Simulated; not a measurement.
# C2H3F3, r2SCAN: a self-consistent calculation at fixed positions

Program: an electronic-structure code (development build), plane waves with its own PAW datasets. The system is an isolated atom, molecule or cluster in a periodic box.

## Input

Lengths are in Å, energies in eV and positions fractional. Keys for the starting density, mixing and convergence are left out.

```yaml
crystal:
  lattice:
    - [12.601076, 0.0, 0.0]
    - [0.0, 11.579436, 0.0]
    - [0.0, 0.0, 12.184497]
  atoms:
    - { symbol: C, position: [0.53464079, 0.508207673, 0.520930914] }
    - { symbol: C, position: [0.432968678, 0.485651709, 0.460656681] }
    - { symbol: H, position: [0.562686694, 0.422860259, 0.540049029] }
    - { symbol: F, position: [0.521603528, 0.578026464, 0.602765513] }
    - { symbol: F, position: [0.615897686, 0.561081105, 0.453690637] }
    - { symbol: F, position: [0.411451242, 0.582008805, 0.404473469] }
    - { symbol: H, position: [0.384102314, 0.454816399, 0.498329599] }
    - { symbol: H, position: [0.455539992, 0.417991195, 0.397234487] }
kpoints:
  mp_grid: { grid: [1, 1, 1], shift: [0.0, 0.0, 0.0] }
magnetization:
  spin_polarized: false
scf:
  occupations: { method: gaussian, width: 0.0845 }
  lower_state_search: "off"
hamiltonian:
  pseudopotentials: { kind: paw }
  xc: r2scan
basis:
  ecutwfc: 500
```

## Result

- Free energy: -2977.0405 eV per cell, -372.1301 eV per atom (its zero depends on the PAW datasets)
- Energy extrapolated to zero smearing: -2977.0405 eV per cell
- Valence electrons: 32
- k-points at the start of the run: 1
- Spin: not polarised

Electrons near each atom are the smooth valence density's integral over a sphere (radii in Å: C 1.06, H 0.66, F 0.96). The spheres may overlap, only waves up to 11 Å⁻¹ are summed, and the values aren't ionic charges.

| Atom | Electrons |
|---|---|
| C 1 | 5.30 |
| C 2 | 5.31 |
| H 3 | 0.92 |
| F 4 | 6.94 |
| F 5 | 6.78 |
| F 6 | 6.90 |
| H 7 | 1.27 |
| H 8 | 0.84 |

Long-wave Fourier components of the smooth valence density, as its integral over the cell times exp(-iG·r), in electrons:

| h k l | d, Å | Re | Im |
|---|---|---|---|
| 1 0 0 | 12.601 | -27.6 | 0.69 |
| 0 0 1 | 12.184 | -28.0 | -2.60 |
| 0 1 0 | 11.579 | -28.7 | 8.13 |
| 1 0 1 | 8.759 | 22.0 | 0.38 |
| 1 0 -1 | 8.759 | 26.1 | -2.42 |
| 1 1 0 | 8.526 | 24.1 | -7.66 |
| 1 -1 0 | 8.526 | 25.4 | 6.19 |
| 0 1 1 | 8.394 | 25.6 | -4.42 |
| 0 1 -1 | 8.394 | 24.7 | -9.05 |
| 1 1 1 | 6.986 | -19.2 | 4.80 |
| 1 1 -1 | 6.986 | -22.5 | 8.59 |
| 1 -1 1 | 6.986 | -20.7 | -5.30 |
| 1 -1 -1 | 6.986 | -24.1 | -4.05 |
| 2 0 0 | 6.301 | 16.9 | -0.58 |

This state isn't known to be the ground state.
